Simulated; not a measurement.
# Cl10Sb2, r2SCAN: a self-consistent calculation at fixed positions

Program: an electronic-structure code (development build), plane waves with its own PAW datasets. The cell is strained, with displaced atoms. It was generated, and needn't be a real material.

## Input

Lengths are in Å, energies in eV and positions fractional. Keys for the starting density, mixing and convergence are left out.

```yaml
crystal:
  lattice:
    - [3.604698, 6.399205, 0.023091]
    - [-3.87174, 6.553381, 0.028717]
    - [-0.006017, 0.031988, 7.955954]
  atoms:
    - { symbol: Cl, position: [0.32664, 0.34639, 0.542041] }
    - { symbol: Cl, position: [0.666975, 0.662645, 0.040651] }
    - { symbol: Cl, position: [0.337332, 0.340317, 0.957454] }
    - { symbol: Cl, position: [0.674001, 0.675829, 0.461383] }
    - { symbol: Sb, position: [0.335223, 0.33312, 0.249737] }
    - { symbol: Sb, position: [0.673616, 0.672508, 0.744023] }
    - { symbol: Cl, position: [0.157675, 0.142884, 0.250043] }
    - { symbol: Cl, position: [0.840994, 0.325165, 0.745274] }
    - { symbol: Cl, position: [0.676177, 0.159577, 0.256979] }
    - { symbol: Cl, position: [0.846767, 0.845901, 0.748391] }
    - { symbol: Cl, position: [0.157301, 0.693619, 0.250777] }
    - { symbol: Cl, position: [0.309479, 0.841855, 0.752738] }
kpoints:
  mp_grid: { grid: [3, 3, 3], shift: [0.0, 0.0, 0.0] }
magnetization:
  spin_polarized: false
scf:
  occupations: { method: fermi_dirac }
  lower_state_search: "off"
hamiltonian:
  pseudopotentials: { kind: paw }
  xc: r2scan
basis:
  ecutwfc: 500
```

## Result

- Free energy: -23842.8813 eV per cell, -1986.9068 eV per atom (its zero depends on the PAW datasets)
- Energy extrapolated to zero smearing: -23842.8813 eV per cell
- Valence electrons: 100
- k-points at the start of the run: 14
- Spin: not polarised

Electrons near each atom are the smooth valence density's integral over a sphere (radii in Å: Cl 1.28, Sb 1.40). The spheres may overlap, only waves up to 11 Å⁻¹ are summed, and the values aren't ionic charges.

| Atom | Electrons |
|---|---|
| Cl 1 | 6.23 |
| Cl 2 | 6.22 |
| Cl 3 | 6.23 |
| Cl 4 | 6.28 |
| Sb 5 | 13.30 |
| Sb 6 | 13.37 |
| Cl 7 | 6.17 |
| Cl 8 | 6.23 |
| Cl 9 | 6.31 |
| Cl 10 | 6.25 |
| Cl 11 | 6.18 |
| Cl 12 | 6.21 |

Long-wave Fourier components of the smooth valence density, as the integral over the cell of the density times exp(-iG·r), in electrons:

| h k l | d, Å | Re | Im |
|---|---|---|---|
| 0 0 1 | 7.956 | -0.93 | 0.20 |
| 0 1 0 | 6.590 | -16.2 | 1.26 |
| 1 1 0 | 6.472 | -16.3 | 0.95 |
| 1 0 0 | 6.359 | -15.7 | 0.09 |
| 0 1 1 | 5.088 | -23.8 | -1.13 |
| 0 1 -1 | 5.062 | 23.7 | 0.40 |
| 1 1 1 | 5.040 | 23.8 | -1.22 |
| 1 1 -1 | 5.001 | -22.1 | 0.94 |
| 1 0 1 | 4.974 | -24.1 | 0.17 |
| 1 0 -1 | 4.960 | 23.3 | -1.71 |
| 0 0 2 | 3.978 | -31.8 | -0.69 |
| 1 2 0 | 3.805 | 29.5 | -2.01 |
| 1 -1 0 | 3.736 | 29.0 | -1.13 |
| 2 1 0 | 3.671 | 28.7 | -3.70 |

This state isn't known to be the ground state.
